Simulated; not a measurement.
# Li2Be2B2O6Se, PBE: a self-consistent calculation at fixed positions

Program: an electronic-structure code (development build), plane waves with its own PAW datasets. The cell is a crystal's, with a point defect. It was generated, and needn't be a real material.

## Input

Lengths are in Å, energies in eV and positions fractional. Keys for the starting density, mixing and convergence are left out.

```yaml
crystal:
  lattice:
    - [4.713181, -0.149456, 0.116399]
    - [2.18074, 4.206319, 0.106465]
    - [1.942449, 1.563618, 5.912198]
  atoms:
    - { symbol: Li, position: [0.742031, 0.134329, 0.159268] }
    - { symbol: Li, position: [0.268129, 0.872349, 0.83553] }
    - { symbol: Be, position: [0.359221, 0.732622, 0.3355] }
    - { symbol: Be, position: [0.637893, 0.273302, 0.65621] }
    - { symbol: B, position: [0.069468, 0.40032, 0.267229] }
    - { symbol: B, position: [0.928608, 0.595687, 0.72722] }
    - { symbol: O, position: [0.128701, 0.690651, 0.207152] }
    - { symbol: O, position: [0.866126, 0.315125, 0.799366] }
    - { symbol: O, position: [0.328589, 0.094727, 0.255757] }
    - { symbol: O, position: [0.660332, 0.903903, 0.74199] }
    - { symbol: O, position: [0.245324, 0.578794, 0.665572] }
    - { symbol: O, position: [0.734058, 0.425497, 0.340778] }
    - { symbol: Se, position: [0.726115, 0.730411, 0.109466] }
kpoints:
  mp_grid: { grid: [4, 5, 3], shift: [0.5, 0.0, 0.0] }
magnetization:
  spin_polarized: false
scf:
  occupations: { method: fermi_dirac }
  lower_state_search: "off"
hamiltonian:
  pseudopotentials: { kind: paw }
  xc: pbe
basis:
  ecutwfc: 420
```

## Result

- Free energy: -9782.1357 eV per cell, -752.4720 eV per atom (its zero depends on the PAW datasets)
- Energy extrapolated to zero smearing: -9782.1352 eV per cell
- Valence electrons: 68
- k-points at the start of the run: 30
- Spin: not polarised

Electrons near each atom are the smooth valence density's integral over a sphere (radii in Å: Li 1.40, Be 1.31, B 1.15, O 0.95, Se 1.40). The spheres may overlap, only waves up to 11 Å⁻¹ are summed, and the values aren't ionic charges.

| Atom | Electrons |
|---|---|
| Li 1 | 3.81 |
| Li 2 | 3.42 |
| Be 3 | 4.49 |
| Be 4 | 3.40 |
| B 5 | 4.90 |
| B 6 | 4.96 |
| O 7 | 5.96 |
| O 8 | 5.91 |
| O 9 | 5.93 |
| O 10 | 5.90 |
| O 11 | 5.89 |
| O 12 | 6.13 |
| Se 13 | 16.85 |

Long-wave Fourier components of the smooth valence density, as its integral over the cell times exp(-iG·r), in electrons:

| h k l | d, Å | Re | Im |
|---|---|---|---|
| 0 0 1 | 5.842 | 8.68 | -8.97 |
| 1 0 0 | 4.180 | 1.14 | 12.5 |
| 0 1 0 | 4.103 | -6.17 | 12.9 |
| 0 1 1 | 3.911 | 8.00 | 10.1 |
| 1 1 1 | 3.895 | -12.9 | 4.07 |
| 1 0 1 | 3.744 | 2.47 | 10.8 |
| 1 1 0 | 3.649 | -10.6 | -3.57 |
| 1 0 -1 | 3.135 | -0.90 | 7.65 |
| 0 1 -1 | 2.988 | -0.23 | 7.60 |
| 1 1 2 | 2.945 | 13.3 | 10.1 |
| 0 0 2 | 2.921 | -22.4 | -10.6 |
| 0 1 2 | 2.774 | 15.0 | 2.35 |
| 1 1 -1 | 2.645 | -4.64 | -7.96 |
| 1 0 2 | 2.635 | 1.64 | 3.91 |

This state isn't known to be the ground state.
